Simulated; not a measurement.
# Si4Y4Co2, PBE: a self-consistent calculation at fixed positions

Program: an electronic-structure code (development build), plane waves with its own PAW datasets. The cell is a known structure type with other elements put in, at an estimated volume. It was generated, and needn't be a real material.

## Input

Lengths are in Å, energies in eV and positions fractional. Keys for the starting density, mixing and convergence are left out.

```yaml
crystal:
  lattice:
    - [0.0, 4.093512, 0.0]
    - [5.193606, -2.046756, 0.0]
    - [-0.373452, 2.046756, -8.660109]
  atoms:
    - { symbol: Si, position: [0.3495, 0.2641, 0.5651] }
    - { symbol: Si, position: [0.6505, 0.7359, 0.4349] }
    - { symbol: "Y", position: [0.18848, 0.27187, 0.89491] }
    - { symbol: "Y", position: [0.81152, 0.72813, 0.10509] }
    - { symbol: "Y", position: [0.99928, 0.67198, 0.67342] }
    - { symbol: "Y", position: [0.00072, 0.32802, 0.32658] }
    - { symbol: Co, position: [0.2726, 0.9222, 0.377] }
    - { symbol: Co, position: [0.7274, 0.0778, 0.623] }
    - { symbol: Si, position: [0.497, 0.8693, 0.8753] }
    - { symbol: Si, position: [0.503, 0.1307, 0.1247] }
kpoints:
  mp_grid: { grid: [5, 4, 2], shift: [0.0, 0.0, 0.0] }
magnetization:
  spin_polarized: false
scf:
  occupations: { method: fermi_dirac, width: 0.0457 }
  lower_state_search: "off"
hamiltonian:
  pseudopotentials: { kind: paw }
  xc: pbe
basis:
  ecutwfc: 420
```

## Result

- Free energy: -28198.0159 eV per cell, -2819.8016 eV per atom (its zero depends on the PAW datasets)
- Energy extrapolated to zero smearing: -28197.9849 eV per cell
- Valence electrons: 94
- k-points at the start of the run: 22
- Spin: not polarised

Electrons near each atom are the smooth valence density's integral over a sphere (radii in Å: Si 1.40, Y 1.40, Co 1.39). The spheres may overlap, only waves up to 11 Å⁻¹ are summed, and the values aren't ionic charges.

| Atom | Electrons |
|---|---|
| Si 1 | 3.63 |
| Si 2 | 3.63 |
| Y 3 | 8.98 |
| Y 4 | 8.98 |
| Y 5 | 9.00 |
| Y 6 | 9.00 |
| Co 7 | 16.94 |
| Co 8 | 16.94 |
| Si 9 | 3.53 |
| Si 10 | 3.53 |

Long-wave Fourier components of the smooth valence density, as its integral over the cell times exp(-iG·r), in electrons:

| h k l | d, Å | Re | Im |
|---|---|---|---|
| 0 0 1 | 8.660 | -18.4 | 0.00 |
| 0 1 0 | 5.189 | 20.2 | 0.00 |
| 0 1 -1 | 4.538 | -20.8 | 0.00 |
| 0 1 1 | 4.369 | -7.85 | 0.00 |
| 0 0 2 | 4.330 | -1.08 | 0.00 |
| 1 0 0 | 3.732 | 8.47 | 0.00 |
| 1 -1 1 | 3.732 | 8.47 | 0.00 |
| 1 0 1 | 3.707 | -10.6 | 0.00 |
| 1 -1 0 | 3.707 | -10.6 | 0.00 |
| 0 1 -2 | 3.397 | 0.05 | 0.00 |
| 0 1 2 | 3.256 | 6.04 | 0.00 |
| 1 0 -1 | 3.202 | 11.1 | 0.00 |
| 1 -1 2 | 3.202 | 11.1 | 0.00 |
| 1 0 2 | 3.156 | 27.9 | 0.00 |

This state isn't known to be the ground state.
